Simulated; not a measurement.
# Tb2C2O6, r2SCAN: a self-consistent calculation at fixed positions

Program: an electronic-structure code (development build), plane waves with its own PAW datasets. The cell is a known structure type with other elements put in, at an estimated volume. It was generated, and needn't be a real material.

## Input

Lengths are in Å, energies in eV and positions fractional. Keys for the starting density, mixing and convergence are left out.

```yaml
crystal:
  lattice:
    - [2.51497406, 4.35606136, 0.0]
    - [-2.51497406, 4.35606136, 0.0]
    - [0.0, -2.90403723, 5.8925303]
  atoms:
    - { symbol: Tb, position: [0.0, 0.0, 0.0] }
    - { symbol: Tb, position: [0.5, 0.5, 0.5] }
    - { symbol: C, position: [0.25, 0.25, 0.75] }
    - { symbol: C, position: [0.75, 0.75, 0.25] }
    - { symbol: O, position: [0.503, 0.997, 0.75] }
    - { symbol: O, position: [0.25, 0.503, 0.75] }
    - { symbol: O, position: [0.997, 0.25, 0.75] }
    - { symbol: O, position: [0.497, 0.003, 0.25] }
    - { symbol: O, position: [0.75, 0.497, 0.25] }
    - { symbol: O, position: [0.003, 0.75, 0.25] }
kpoints:
  mp_grid: { grid: [4, 4, 3], shift: [0.0, 0.0, 0.5] }
magnetization:
  spin_polarized: false
scf:
  occupations: { method: fermi_dirac }
  lower_state_search: standard
hamiltonian:
  pseudopotentials: { kind: paw }
  xc: r2scan
basis:
  ecutwfc: 500
```

## Result

- Free energy: -23824.3121 eV per cell, -2382.4312 eV per atom (its zero depends on the PAW datasets)
- Energy extrapolated to zero smearing: -23824.0461 eV per cell
- Valence electrons: 82
- k-points at the start of the run: 17
- Spin: not polarised

Electrons near each atom are the smooth valence density's integral over a sphere (radii in Å: Tb 1.40, C 1.06, O 0.95). The spheres may overlap, only waves up to 11 Å⁻¹ are summed, and the values aren't ionic charges.

| Atom | Electrons |
|---|---|
| Tb 1 | 16.91 |
| Tb 2 | 16.91 |
| C 3 | 6.15 |
| C 4 | 6.15 |
| O 5 | 6.04 |
| O 6 | 6.04 |
| O 7 | 6.04 |
| O 8 | 6.04 |
| O 9 | 6.04 |
| O 10 | 6.04 |

Long-wave Fourier components of the smooth valence density, as its integral over the cell times exp(-iG·r), in electrons:

| h k l | d, Å | Re | Im |
|---|---|---|---|
| 0 1 -1 | 3.907 | 12.8 | 0.00 |
| 1 1 0 | 3.907 | 12.8 | 0.00 |
| 1 0 -1 | 3.907 | 12.8 | 0.00 |
| 0 1 1 | 3.102 | 37.1 | 0.00 |
| 1 1 -2 | 3.102 | 37.1 | 0.00 |
| 1 0 1 | 3.102 | 37.1 | 0.00 |
| 0 0 2 | 2.946 | -7.57 | 0.00 |
| 1 2 -1 | 2.515 | 15.3 | 0.00 |
| 1 -1 0 | 2.515 | 15.3 | 0.00 |
| 2 1 -1 | 2.515 | 15.3 | 0.00 |
| 1 2 0 | 2.313 | -14.9 | 0.00 |
| 1 2 -2 | 2.313 | 14.9 | 0.00 |
| 2 1 0 | 2.313 | 14.9 | 0.00 |
| 2 1 -2 | 2.313 | -14.9 | 0.00 |

This state isn't known to be the ground state.
